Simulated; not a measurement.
# Zn2F4, BLYP: a self-consistent calculation at fixed positions

Program: an electronic-structure code (development build), plane waves with its own PAW datasets. The cell is strained, with displaced atoms. It was generated, and needn't be a real material.

## Input

Lengths are in Å, energies in eV and positions fractional. Keys for the starting density, mixing and convergence are left out.

```yaml
crystal:
  lattice:
    - [4.740498, 0.103923, 0.007023]
    - [0.103923, 4.732333, 0.092001]
    - [0.004678, 0.06129, 3.167599]
  atoms:
    - { symbol: Zn, position: [0.994352, 0.004893, 0.9943] }
    - { symbol: Zn, position: [0.498552, 0.495149, 0.50815] }
    - { symbol: F, position: [0.305314, 0.296488, 0.011593] }
    - { symbol: F, position: [0.190398, 0.800309, 0.498342] }
    - { symbol: F, position: [0.702384, 0.689874, 0.005065] }
    - { symbol: F, position: [0.807258, 0.192661, 0.496726] }
kpoints:
  mp_grid: { grid: [4, 4, 6], shift: [0.5, 0.5, 0.5] }
magnetization:
  spin_polarized: false
scf:
  occupations: { method: fermi_dirac, width: 0.0379 }
  lower_state_search: "off"
hamiltonian:
  pseudopotentials: { kind: paw }
  xc: blyp
basis:
  ecutwfc: 420
```

## Result

- Free energy: -9903.2013 eV per cell, -1650.5336 eV per atom (its zero depends on the PAW datasets)
- Energy extrapolated to zero smearing: -9903.2013 eV per cell
- Valence electrons: 52
- k-points at the start of the run: 48
- Spin: not polarised

Electrons near each atom are the smooth valence density's integral over a sphere (radii in Å: Zn 1.40, F 0.96). The spheres may overlap, only waves up to 11 Å⁻¹ are summed, and the values aren't ionic charges.

| Atom | Electrons |
|---|---|
| Zn 1 | 11.51 |
| Zn 2 | 11.46 |
| F 3 | 6.73 |
| F 4 | 6.74 |
| F 5 | 6.72 |
| F 6 | 6.76 |

Long-wave Fourier components of the smooth valence density, as its integral over the cell times exp(-iG·r), in electrons:

| h k l | d, Å | Re | Im |
|---|---|---|---|
| 1 0 0 | 4.737 | 0.52 | 0.39 |
| 0 1 0 | 4.726 | 0.03 | -0.68 |
| 1 1 0 | 3.421 | 20.1 | 0.56 |
| 1 -1 0 | 3.275 | 20.1 | -0.25 |
| 0 0 1 | 3.166 | 0.00 | -0.02 |
| 0 1 1 | 2.679 | 8.74 | -0.22 |
| 1 0 1 | 2.634 | 8.59 | 0.41 |
| 1 0 -1 | 2.630 | 8.89 | 0.41 |
| 0 1 -1 | 2.584 | 9.05 | -0.20 |
| 2 0 0 | 2.369 | 0.26 | 0.92 |
| 0 2 0 | 2.363 | 0.07 | -0.95 |
| 1 1 1 | 2.358 | -16.7 | 0.21 |
| 1 -1 -1 | 2.306 | 16.2 | -0.34 |
| 1 1 -1 | 2.291 | -16.4 | -1.53 |

This state isn't known to be the ground state.
